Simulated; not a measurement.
# Mn2Au2, a composed functional +U: a self-consistent calculation at fixed positions

Program: an electronic-structure code (development build), plane waves with its own PAW datasets. The cell is a slab in vacuum. It was generated, and needn't be a real material.

## Input

Lengths are in Å, energies in eV and positions fractional. Keys for the starting density, mixing and convergence are left out.

```yaml
crystal:
  lattice:
    - [3.186971, 0.0, 0.0]
    - [-0.016311, -3.142841, 0.0]
    - [0.0, 0.0, 21.83765704]
  atoms:
    - { symbol: Mn, position: [0.002847, 0.973022, 0.45830562], spin: 4.5 }
    - { symbol: Mn, position: [0.994089, 0.010852, 0.6107641], spin: -4.5 }
    - { symbol: Au, position: [0.511407, 0.5079, 0.3892359], spin: 0.0 }
    - { symbol: Au, position: [0.498982, 0.50302, 0.53151064], spin: 0.0 }
kpoints:
  mp_grid: { grid: [6, 6, 1], shift: [0.5, 0.0, 0.0] }
magnetization:
  spin_polarized: true
scf:
  occupations: { method: fermi_dirac }
hamiltonian:
  pseudopotentials: { kind: paw }
  xc: { exchange: r2scan, correlation: pbesol }
  hubbard:
    projectors: all-electron-ortho-atomic
    sites: [{ species: Mn, l: d, u: 6.42, j: 0.79 }]
efield:
  axis: 3
  dipole_correction: true
  amplitude: 0.148
basis:
  ecutwfc: 500
```

## Result

- Free energy: -34168.2471 eV per cell, -8542.0618 eV per atom (its zero depends on the PAW datasets)
- Energy extrapolated to zero smearing: -34168.2315 eV per cell
- Valence electrons: 68
- k-points at the start of the run: 18
- Spin: collinear
- Total spin moment of the cell: about -0.3 μB

Electrons near each atom are the smooth valence density's integral over a sphere (radii in Å: Mn 1.40, Au 1.40). The spheres may overlap, only waves up to 11 Å⁻¹ are summed, and the values aren't ionic charges. The spin moments are the program's own, from other spheres that don't overlap.

| Atom | Electrons | Spin moment, μB |
|---|---|---|
| Mn 1 | 14.12 | 4.50 |
| Mn 2 | 13.73 | -4.76 |
| Au 3 | 17.89 | 0.06 |
| Au 4 | 18.05 | -0.01 |

Long-wave Fourier components of the smooth valence density, as its integral over the cell times exp(-iG·r), in electrons:

| h k l | d, Å | Re | Im |
|---|---|---|---|
| 0 0 1 | 21.838 | -58.6 | -2.71 |
| 0 0 2 | 10.919 | 35.2 | 3.96 |
| 0 0 3 | 7.279 | -8.80 | -3.13 |
| 0 0 4 | 5.459 | -9.50 | 0.83 |
| 0 0 5 | 4.367 | 14.3 | 1.63 |
| 0 0 6 | 3.640 | -7.85 | -3.11 |
| 1 0 0 | 3.187 | -3.53 | 1.01 |
| 1 0 1 | 3.154 | 3.44 | 8.63 |
| 1 0 -1 | 3.154 | 2.87 | -10.1 |
| 0 1 0 | 3.143 | -3.58 | 1.93 |
| 0 0 7 | 3.120 | -2.95 | 3.38 |
| 0 1 1 | 3.111 | 4.47 | 7.40 |
| 0 1 -1 | 3.111 | 1.95 | -11.2 |
| 1 0 2 | 3.059 | -2.72 | -12.0 |

This state isn't known to be the ground state.
